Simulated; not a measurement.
# B2Os3Lu, PBE0: a self-consistent calculation at fixed positions

Program: an electronic-structure code (development build), plane waves with its own PAW datasets. The cell is strained, with displaced atoms. It was generated, and needn't be a real material.

## Input

Lengths are in Å, energies in eV and positions fractional. Keys for the starting density, mixing and convergence are left out.

```yaml
crystal:
  lattice:
    - [5.473353, -0.002066, -0.003287]
    - [-2.738465, 4.741001, 0.006507]
    - [-0.001846, 0.003154, 3.074915]
  atoms:
    - { symbol: B, position: [0.350342, 0.684205, 0.010233] }
    - { symbol: B, position: [0.658792, 0.324599, 0.021117] }
    - { symbol: Os, position: [0.495156, 0.986783, 0.503153] }
    - { symbol: Os, position: [0.502033, 0.506599, 0.488484] }
    - { symbol: Os, position: [0.98267, 0.48599, 0.526529] }
    - { symbol: Lu, position: [0.993816, 0.0092, 0.979842] }
kpoints:
  mp_grid: { grid: [2, 2, 4], shift: [0, 0, 0] }
magnetization:
  spin_polarized: false
scf:
  occupations: { method: methfessel_paxton, width: 0.0254 }
hamiltonian:
  pseudopotentials: { kind: paw }
  xc: pbe0
basis:
  ecutwfc: 420
```

## Result

The hybrid ran on the mesh above. Its free energy and density were then corrected to a 4×4×6 mesh, by adding the change that a PBE run showed between the two meshes.

- Free energy: -49193.6843 eV per cell, -8198.9474 eV per atom (its zero depends on the PAW datasets)
- Valence electrons: 79
- k-points at the start of the run: 12
- Spin: not polarised

Electrons near each atom are the smooth valence density's integral over a sphere (radii in Å: B 1.15, Os 1.40, Lu 1.40). The spheres may overlap, only waves up to 11 Å⁻¹ are summed, and the values aren't ionic charges.

| Atom | Electrons |
|---|---|
| B 1 | 3.34 |
| B 2 | 3.30 |
| Os 3 | 15.34 |
| Os 4 | 15.24 |
| Os 5 | 15.18 |
| Lu 6 | 22.89 |

Long-wave Fourier components of the smooth valence density, as its integral over the cell times exp(-iG·r), in electrons:

| h k l | d, Å | Re | Im |
|---|---|---|---|
| 1 -1 0 | 4.742 | 6.12 | 2.81 |
| 0 1 0 | 4.740 | 6.53 | -0.72 |
| 1 0 0 | 4.739 | 5.86 | 2.04 |
| 0 0 1 | 3.075 | -7.65 | 2.97 |
| 1 -2 0 | 2.737 | 10.0 | 2.59 |
| 2 -1 0 | 2.737 | 10.0 | 0.70 |
| 1 1 0 | 2.736 | 10.3 | -3.51 |
| 1 -1 -1 | 2.582 | 22.1 | 0.93 |
| 0 1 1 | 2.582 | 22.2 | 0.38 |
| 1 0 -1 | 2.579 | 22.1 | -3.85 |
| 1 0 1 | 2.579 | 21.8 | 3.73 |
| 1 -1 1 | 2.578 | 21.6 | 1.11 |
| 0 1 -1 | 2.577 | 21.8 | -2.65 |
| 2 -2 0 | 2.371 | 33.6 | 2.78 |

This state isn't known to be the ground state.
